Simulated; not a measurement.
# LaFeGe3, r2SCAN: a self-consistent calculation at fixed positions

Program: an electronic-structure code (development build), plane waves with its own PAW datasets. The cell is strained, with displaced atoms. It was generated, and needn't be a real material.

## Input

Lengths are in Å, energies in eV and positions fractional. Keys for the starting density, mixing and convergence are left out.

```yaml
crystal:
  lattice:
    - [0.071739, 4.315051, -0.034126]
    - [4.420958, 0.071739, 0.012782]
    - [2.23175, 2.232369, -4.907767]
  atoms:
    - { symbol: La, position: [0.982235, 0.980686, 0.022987] }
    - { symbol: Fe, position: [0.65205, 0.672634, 0.662488] }
    - { symbol: Ge, position: [0.417054, 0.437345, 0.138315] }
    - { symbol: Ge, position: [0.759517, 0.223493, 0.524806] }
    - { symbol: Ge, position: [0.280488, 0.78461, 0.462014] }
kpoints:
  mp_grid: { grid: [5, 5, 4], shift: [0.0, 0.0, 0.0] }
magnetization:
  spin_polarized: false
scf:
  occupations: { method: gaussian, width: 0.2379 }
  lower_state_search: "off"
hamiltonian:
  pseudopotentials: { kind: paw }
  xc: r2scan
basis:
  ecutwfc: 500
```

## Result

- Free energy: -23661.0786 eV per cell, -4732.2157 eV per atom (its zero depends on the PAW datasets)
- Energy extrapolated to zero smearing: -23661.0391 eV per cell
- Valence electrons: 69
- k-points at the start of the run: 51
- Spin: not polarised

Electrons near each atom are the smooth valence density's integral over a sphere (radii in Å: La 1.40, Fe 1.40, Ge 1.40). The spheres may overlap, only waves up to 11 Å⁻¹ are summed, and the values aren't ionic charges.

| Atom | Electrons |
|---|---|
| La 1 | 8.28 |
| Fe 2 | 16.17 |
| Ge 3 | 13.12 |
| Ge 4 | 13.15 |
| Ge 5 | 13.16 |

Long-wave Fourier components of the smooth valence density, as the integral over the cell of the density times exp(-iG·r), in electrons:

| h k l | d, Å | Re | Im |
|---|---|---|---|
| 0 0 1 | 4.897 | -15.8 | 0.83 |
| 0 1 0 | 4.037 | -6.30 | 8.13 |
| 0 1 1 | 4.019 | -10.6 | -6.47 |
| 1 0 1 | 3.971 | -12.6 | -8.32 |
| 1 0 0 | 3.924 | -12.9 | 6.08 |
| 1 1 1 | 3.139 | 6.26 | 3.98 |
| 1 -1 0 | 3.037 | 5.92 | 4.67 |
| 1 1 2 | 2.651 | 20.7 | 0.59 |
| 1 1 0 | 2.634 | 20.7 | -4.20 |
| 0 1 -1 | 2.634 | 4.01 | -7.97 |
| 1 0 2 | 2.623 | 16.1 | 9.15 |
| 0 1 2 | 2.618 | 7.89 | 8.13 |
| 1 -1 1 | 2.599 | 19.6 | 0.67 |
| 1 0 -1 | 2.583 | 16.2 | -8.07 |

This state isn't known to be the ground state. Spin polarisation was switched off, and a magnetic state may lie much lower.
